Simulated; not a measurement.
# Nd2Pb4Rh4, PBE: a self-consistent calculation at fixed positions

Program: an electronic-structure code (development build), plane waves with its own PAW datasets. The cell is a known structure type with other elements put in, at an estimated volume. It was generated, and needn't be a real material.

## Input

Lengths are in Å, energies in eV and positions fractional. Keys for the starting density, mixing and convergence are left out.

```yaml
crystal:
  lattice:
    - [0.0, 4.56654708, 0.0]
    - [9.13309416, 0.0, 0.0]
    - [2.28327354, 2.28327354, -5.67311361]
  atoms:
    - { symbol: Nd, position: [0.0, 0.0, 0.0], spin: 3.0 }
    - { symbol: Nd, position: [0.0, 0.5, 0.0], spin: 3.0 }
    - { symbol: Pb, position: [0.373, 0.1865, 0.254] }
    - { symbol: Pb, position: [0.373, 0.6865, 0.254] }
    - { symbol: Pb, position: [0.627, 0.3135, 0.746] }
    - { symbol: Pb, position: [0.627, 0.8135, 0.746] }
    - { symbol: Rh, position: [0.75, 0.125, 0.5], spin: 1.0 }
    - { symbol: Rh, position: [0.75, 0.625, 0.5], spin: 1.0 }
    - { symbol: Rh, position: [0.25, 0.375, 0.5], spin: 1.0 }
    - { symbol: Rh, position: [0.25, 0.875, 0.5], spin: 1.0 }
kpoints:
  mp_grid: { grid: [4, 2, 3], shift: [0.5, 0.0, 0.0] }
magnetization:
  spin_polarized: true
scf:
  occupations: { method: fermi_dirac }
hamiltonian:
  pseudopotentials: { kind: paw }
  xc: pbe
basis:
  ecutwfc: 420
```

## Result

- Free energy: -87901.7570 eV per cell, -8790.1757 eV per atom (its zero depends on the PAW datasets)
- Energy extrapolated to zero smearing: -87901.5342 eV per cell
- Valence electrons: 152
- k-points at the start of the run: 12
- Spin: collinear
- Total spin moment of the cell: about 7.4 μB

Electrons near each atom are the smooth valence density's integral over a sphere (radii in Å: Nd 1.40, Pb 1.40, Rh 1.40). The spheres may overlap, only waves up to 11 Å⁻¹ are summed, and the values aren't ionic charges. The spin moments are the program's own, from other spheres that don't overlap.

| Atom | Electrons | Spin moment, μB |
|---|---|---|
| Nd 1 | 11.46 | 3.53 |
| Nd 2 | 11.46 | 3.53 |
| Pb 3 | 12.30 | 0.00 |
| Pb 4 | 12.30 | 0.00 |
| Pb 5 | 12.30 | 0.00 |
| Pb 6 | 12.30 | 0.00 |
| Rh 7 | 16.20 | 0.01 |
| Rh 8 | 16.20 | 0.01 |
| Rh 9 | 16.20 | 0.01 |
| Rh 10 | 16.20 | 0.01 |

Long-wave Fourier components of the smooth valence density, as its integral over the cell times exp(-iG·r), in electrons:

| h k l | d, Å | Re | Im |
|---|---|---|---|
| 0 0 1 | 5.673 | -38.8 | 0.00 |
| 0 2 0 | 4.236 | -9.41 | 0.00 |
| 0 2 1 | 4.236 | -9.41 | 0.00 |
| 1 0 0 | 4.236 | -9.41 | 0.00 |
| 1 0 1 | 4.236 | -9.41 | 0.00 |
| 1 2 1 | 3.229 | 0.97 | 0.00 |
| 1 -2 0 | 3.229 | 0.97 | 0.00 |
| 0 2 2 | 2.913 | 33.9 | 0.00 |
| 0 2 -1 | 2.913 | 33.9 | 0.00 |
| 1 0 2 | 2.913 | 33.9 | 0.00 |
| 1 0 -1 | 2.913 | 33.9 | 0.00 |
| 0 0 2 | 2.837 | 24.5 | 0.00 |
| 1 2 0 | 2.806 | 51.8 | 0.00 |
| 1 2 2 | 2.806 | 51.9 | 0.00 |

This state isn't known to be the ground state. An open f shell has many self-consistent states, and a run often ends in a higher one.
